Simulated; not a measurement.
# Ga6Ca3Al6, r2SCAN: a self-consistent calculation at fixed positions

Program: an electronic-structure code (development build), plane waves with its own PAW datasets. The cell is a slab in vacuum. It was generated, and needn't be a real material.

## Input

Lengths are in Å, energies in eV and positions fractional. Keys for the starting density, mixing and convergence are left out.

```yaml
crystal:
  lattice:
    - [4.302742, 0.0, 0.0]
    - [2.270557, -6.03166, 0.0]
    - [0.0, 0.0, 20.339813]
  atoms:
    - { symbol: Ga, position: [0.287039, 0.445248, 0.139069] }
    - { symbol: Ga, position: [0.135789, 0.756077, 0.327789] }
    - { symbol: Ga, position: [0.113259, 0.988924, 0.540167] }
    - { symbol: Ga, position: [0.463599, 0.032524, 0.174876] }
    - { symbol: Ga, position: [0.404333, 0.336799, 0.385119] }
    - { symbol: Ga, position: [0.223842, 0.611369, 0.590829] }
    - { symbol: Ca, position: [0.994138, 0.071009, 0.059238] }
    - { symbol: Ca, position: [0.814128, 0.375901, 0.262943] }
    - { symbol: Ca, position: [0.659275, 0.634827, 0.471376] }
    - { symbol: Al, position: [0.645431, 0.680303, 0.110665] }
    - { symbol: Al, position: [0.571312, 0.932944, 0.311533] }
    - { symbol: Al, position: [0.385162, 0.214494, 0.512727] }
    - { symbol: Al, position: [0.203615, 0.538064, 0.022984] }
    - { symbol: Al, position: [0.07616, 0.823331, 0.209125] }
    - { symbol: Al, position: [0.961036, 0.092601, 0.416402] }
kpoints:
  mp_grid: { grid: [5, 3, 1], shift: [0.0, 0.5, 0.0] }
magnetization:
  spin_polarized: false
scf:
  occupations: { method: fermi_dirac }
  lower_state_search: "off"
hamiltonian:
  pseudopotentials: { kind: paw }
  xc: r2scan
basis:
  ecutwfc: 500
```

## Result

- Free energy: -31448.8723 eV per cell, -2096.5915 eV per atom (its zero depends on the PAW datasets)
- Energy extrapolated to zero smearing: -31448.7547 eV per cell
- Valence electrons: 126
- k-points at the start of the run: 8
- Spin: not polarised

Electrons near each atom are the smooth valence density's integral over a sphere (radii in Å: Ga 1.40, Ca 1.40, Al 1.40). The spheres may overlap, only waves up to 11 Å⁻¹ are summed, and the values aren't ionic charges.

| Atom | Electrons |
|---|---|
| Ga 1 | 12.23 |
| Ga 2 | 12.31 |
| Ga 3 | 12.18 |
| Ga 4 | 12.23 |
| Ga 5 | 12.09 |
| Ga 6 | 11.74 |
| Ca 7 | 8.32 |
| Ca 8 | 8.33 |
| Ca 9 | 8.37 |
| Al 10 | 2.05 |
| Al 11 | 2.08 |
| Al 12 | 2.04 |
| Al 13 | 1.87 |
| Al 14 | 2.13 |
| Al 15 | 2.01 |

Long-wave Fourier components of the smooth valence density, as its integral over the cell times exp(-iG·r), in electrons:

| h k l | d, Å | Re | Im |
|---|---|---|---|
| 0 0 1 | 20.340 | -26.9 | -55.1 |
| 0 0 2 | 10.170 | 10.2 | -19.5 |
| 0 0 3 | 6.780 | -12.9 | 1.39 |
| 0 1 0 | 6.032 | -4.37 | 2.44 |
| 0 1 1 | 5.783 | -1.90 | -11.0 |
| 0 1 -1 | 5.783 | 14.6 | -14.1 |
| 0 1 2 | 5.188 | 4.48 | -2.68 |
| 0 1 -2 | 5.188 | 3.31 | 9.30 |
| 0 0 4 | 5.085 | -15.4 | -16.9 |
| 0 1 3 | 4.506 | -21.4 | 8.10 |
| 0 1 -3 | 4.506 | 4.82 | 1.60 |
| 1 1 0 | 4.077 | 15.8 | 15.5 |
| 0 0 5 | 4.068 | 3.83 | 24.3 |
| 1 0 0 | 4.027 | 0.82 | -32.0 |

This state isn't known to be the ground state.
